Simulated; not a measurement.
# Sn2W4, a composed functional: a self-consistent calculation at fixed positions

Program: an electronic-structure code (development build), plane waves with its own PAW datasets. The cell is a known structure type with other elements put in, at an estimated volume. It was generated, and needn't be a real material.

## Input

Lengths are in Å, energies in eV and positions fractional. Keys for the starting density, mixing and convergence are left out.

```yaml
crystal:
  lattice:
    - [5.792459, 0.0, 0.0]
    - [0.0, 5.792459, 0.0]
    - [0.0, 0.0, 3.835355]
  atoms:
    - { symbol: Sn, position: [0.0, 0.0, 0.0] }
    - { symbol: Sn, position: [0.5, 0.5, 0.5] }
    - { symbol: W, position: [0.3051, 0.3051, 0.0] }
    - { symbol: W, position: [0.1949, 0.8051, 0.5] }
    - { symbol: W, position: [0.6949, 0.6949, 0.0] }
    - { symbol: W, position: [0.8051, 0.1949, 0.5] }
kpoints:
  mp_grid: { grid: [3, 3, 5], shift: [0.5, 0.5, 0.0] }
magnetization:
  spin_polarized: false
scf:
  occupations: { method: fermi_dirac }
  lower_state_search: "off"
hamiltonian:
  pseudopotentials: { kind: paw }
  xc:
    exchange: { pbe: { weight: 1.0, kappa: 0.766, mu: 0.1104 } }
    correlation: lyp
basis:
  ecutwfc: 420
```

## Result

- Free energy: -52666.8288 eV per cell, -8777.8048 eV per atom (its zero depends on the PAW datasets)
- Energy extrapolated to zero smearing: -52666.6787 eV per cell
- Valence electrons: 84
- k-points at the start of the run: 9
- Spin: not polarised

Electrons near each atom are the smooth valence density's integral over a sphere (radii in Å: Sn 1.40, W 1.40). The spheres may overlap, only waves up to 11 Å⁻¹ are summed, and the values aren't ionic charges.

| Atom | Electrons |
|---|---|
| Sn 1 | 13.34 |
| Sn 2 | 13.34 |
| W 3 | 12.36 |
| W 4 | 12.36 |
| W 5 | 12.36 |
| W 6 | 12.36 |

Long-wave Fourier components of the smooth valence density, as its integral over the cell times exp(-iG·r), in electrons:

| h k l | d, Å | Re | Im |
|---|---|---|---|
| 1 1 0 | 4.096 | 24.8 | 0.00 |
| 1 -1 0 | 4.096 | 24.8 | 0.00 |
| 0 1 1 | 3.198 | 6.59 | 0.00 |
| 0 1 -1 | 3.198 | 6.59 | 0.00 |
| 1 0 1 | 3.198 | 6.59 | 0.00 |
| 1 0 -1 | 3.198 | 6.59 | 0.00 |
| 0 2 0 | 2.896 | -5.52 | 0.00 |
| 2 0 0 | 2.896 | -5.52 | 0.00 |
| 1 1 1 | 2.800 | -23.6 | 0.00 |
| 1 1 -1 | 2.800 | -23.6 | 0.00 |
| 1 -1 1 | 2.800 | 23.6 | 0.00 |
| 1 -1 -1 | 2.800 | 23.6 | 0.00 |
| 1 2 0 | 2.591 | 14.5 | 0.00 |
| 1 -2 0 | 2.591 | -14.5 | 0.00 |

This state isn't known to be the ground state.
